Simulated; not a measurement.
# C2Y4, a composed functional: a self-consistent calculation at fixed positions

Program: an electronic-structure code (development build), plane waves with its own PAW datasets. The cell is a known structure type with other elements put in, at an estimated volume, with no exact symmetry. It was generated, and needn't be a real material.

## Input

Lengths are in Å, energies in eV and positions fractional. Keys for the starting density, mixing and convergence are left out.

```yaml
crystal:
  lattice:
    - [5.62284715, 3.16554801, -0.12522773]
    - [-1.88503203, 3.18416748, 0.04806592]
    - [-0.13775992, -2.11062979, 6.16133843]
  atoms:
    - { symbol: C, position: [0.990953, 0.976495, 0.013494] }
    - { symbol: C, position: [0.486252, 0.501842, 0.978903] }
    - { symbol: "Y", position: [0.152887, 0.390341, 0.759287] }
    - { symbol: "Y", position: [0.633023, 0.891796, 0.783978] }
    - { symbol: "Y", position: [0.376566, 0.117963, 0.238812] }
    - { symbol: "Y", position: [0.878837, 0.579961, 0.220859] }
kpoints:
  mp_grid: { grid: [2, 3, 2], shift: [0, 0, 0] }
magnetization:
  spin_polarized: false
scf:
  occupations: { method: fermi_dirac, width: 0.0658 }
hamiltonian:
  pseudopotentials: { kind: paw }
  xc:
    exchange: pbe
    correlation: pbe
    exx: [{ coeff: 0.246, omega: 0.547 }, { coeff: 0.103 }]
total_charge: 2
basis:
  ecutwfc: 420
```

## Result

The hybrid ran on the mesh above. Its free energy and density were then corrected to a 3×5×3 mesh, by adding the change that a PBE run showed between the two meshes.

- Free energy: -15924.7447 eV per cell, -2654.1241 eV per atom (its zero depends on the PAW datasets)
- Valence electrons: 50
- k-points at the start of the run: 8
- Spin: not polarised

Electrons near each atom are the smooth valence density's integral over a sphere (radii in Å: C 1.06, Y 1.40). The spheres may overlap, only waves up to 11 Å⁻¹ are summed, and the values aren't ionic charges.

| Atom | Electrons |
|---|---|
| C 1 | 3.51 |
| C 2 | 3.57 |
| Y 3 | 8.71 |
| Y 4 | 8.75 |
| Y 5 | 8.62 |
| Y 6 | 8.73 |

Long-wave Fourier components of the smooth valence density, as its integral over the cell times exp(-iG·r), in electrons:

| h k l | d, Å | Re | Im |
|---|---|---|---|
| 1 0 0 | 6.311 | -0.78 | -0.93 |
| 0 0 1 | 6.160 | 12.2 | 0.15 |
| 1 0 -1 | 4.954 | -0.81 | 2.91 |
| 1 0 1 | 4.010 | 0.40 | -0.10 |
| 0 1 0 | 3.567 | -0.89 | -0.68 |
| 0 1 -1 | 3.518 | 1.08 | 1.18 |
| 1 -1 0 | 3.212 | 3.52 | 0.33 |
| 2 0 0 | 3.155 | 3.19 | 1.18 |
| 1 1 -1 | 3.132 | 6.18 | 0.55 |
| 2 0 -1 | 3.081 | -16.1 | 3.27 |
| 0 0 2 | 3.080 | -15.4 | 0.42 |
| 1 0 -2 | 3.027 | 0.63 | 3.92 |
| 1 -1 1 | 3.017 | -16.0 | 2.24 |
| 1 1 0 | 3.009 | -15.7 | 1.37 |

This state isn't known to be the ground state.
